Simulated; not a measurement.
# ReOHCl5, a composed functional: a self-consistent calculation at fixed positions

Program: an electronic-structure code (development build), plane waves with its own PAW datasets. The system is an isolated atom, molecule or cluster in a periodic box.

## Input

Lengths are in Å, energies in eV and positions fractional. Keys for the starting density, mixing and convergence are left out.

```yaml
crystal:
  lattice:
    - [15.521556, 0.0, 0.0]
    - [0.0, 15.900399, 0.0]
    - [0.0, 0.0, 14.763308]
  atoms:
    - { symbol: Re, position: [0.499647647, 0.52606909, 0.500452562], spin: 2 }
    - { symbol: O, position: [0.44062797, 0.424706973, 0.576852432] }
    - { symbol: H, position: [0.446582179, 0.368106582, 0.549866334] }
    - { symbol: Cl, position: [0.377091169, 0.541622199, 0.416907611] }
    - { symbol: Cl, position: [0.562070811, 0.631893418, 0.418456771] }
    - { symbol: Cl, position: [0.622908831, 0.510686381, 0.582088027] }
    - { symbol: Cl, position: [0.548911664, 0.431726825, 0.396458681] }
    - { symbol: Cl, position: [0.449897997, 0.623029625, 0.603541319] }
kpoints:
  mp_grid: { grid: [1, 1, 1], shift: [0.0, 0.0, 0.0] }
magnetization:
  spin_polarized: true
scf:
  occupations: { method: fermi_dirac }
hamiltonian:
  pseudopotentials: { kind: paw }
  xc: { exchange: { pbe: 0.65, b88: 0.35 }, correlation: lyp }
total_charge: 1
basis:
  ecutwfc: 420
```

## Result

- Free energy: -16858.4298 eV per cell, -2107.3037 eV per atom (its zero depends on the PAW datasets)
- Energy extrapolated to zero smearing: -16858.4151 eV per cell
- Valence electrons: 56
- k-points at the start of the run: 1
- Spin: collinear, with every site's spin moment under 0.01 μB

Electrons near each atom are the smooth valence density's integral over a sphere (radii in Å: Re 1.40, O 0.95, H 0.66, Cl 1.28). The spheres may overlap, only waves up to 11 Å⁻¹ are summed, and the values aren't ionic charges.

| Atom | Electrons |
|---|---|
| Re 1 | 13.56 |
| O 2 | 5.65 |
| H 3 | 0.98 |
| Cl 4 | 6.13 |
| Cl 5 | 6.13 |
| Cl 6 | 6.13 |
| Cl 7 | 6.14 |
| Cl 8 | 6.10 |

Long-wave Fourier components of the smooth valence density, as its integral over the cell times exp(-iG·r), in electrons:

| h k l | d, Å | Re | Im |
|---|---|---|---|
| 0 1 0 | 15.900 | -48.7 | 8.01 |
| 1 0 0 | 15.522 | -49.2 | -0.01 |
| 0 0 1 | 14.763 | -48.4 | -0.21 |
| 1 1 0 | 11.107 | 42.7 | -6.93 |
| 1 -1 0 | 11.107 | 42.6 | 6.91 |
| 0 1 1 | 10.819 | 42.4 | -6.64 |
| 0 1 -1 | 10.819 | 42.3 | -6.99 |
| 1 0 1 | 10.697 | 42.9 | 0.20 |
| 1 0 -1 | 10.697 | 42.5 | -0.07 |
| 1 1 1 | 8.876 | -36.3 | 5.68 |
| 1 1 -1 | 8.876 | -37.9 | 6.03 |
| 1 -1 1 | 8.876 | -36.9 | -6.10 |
| 1 -1 -1 | 8.876 | -37.8 | -5.85 |
| 0 2 0 | 7.950 | 31.3 | -10.4 |

This state isn't known to be the ground state.
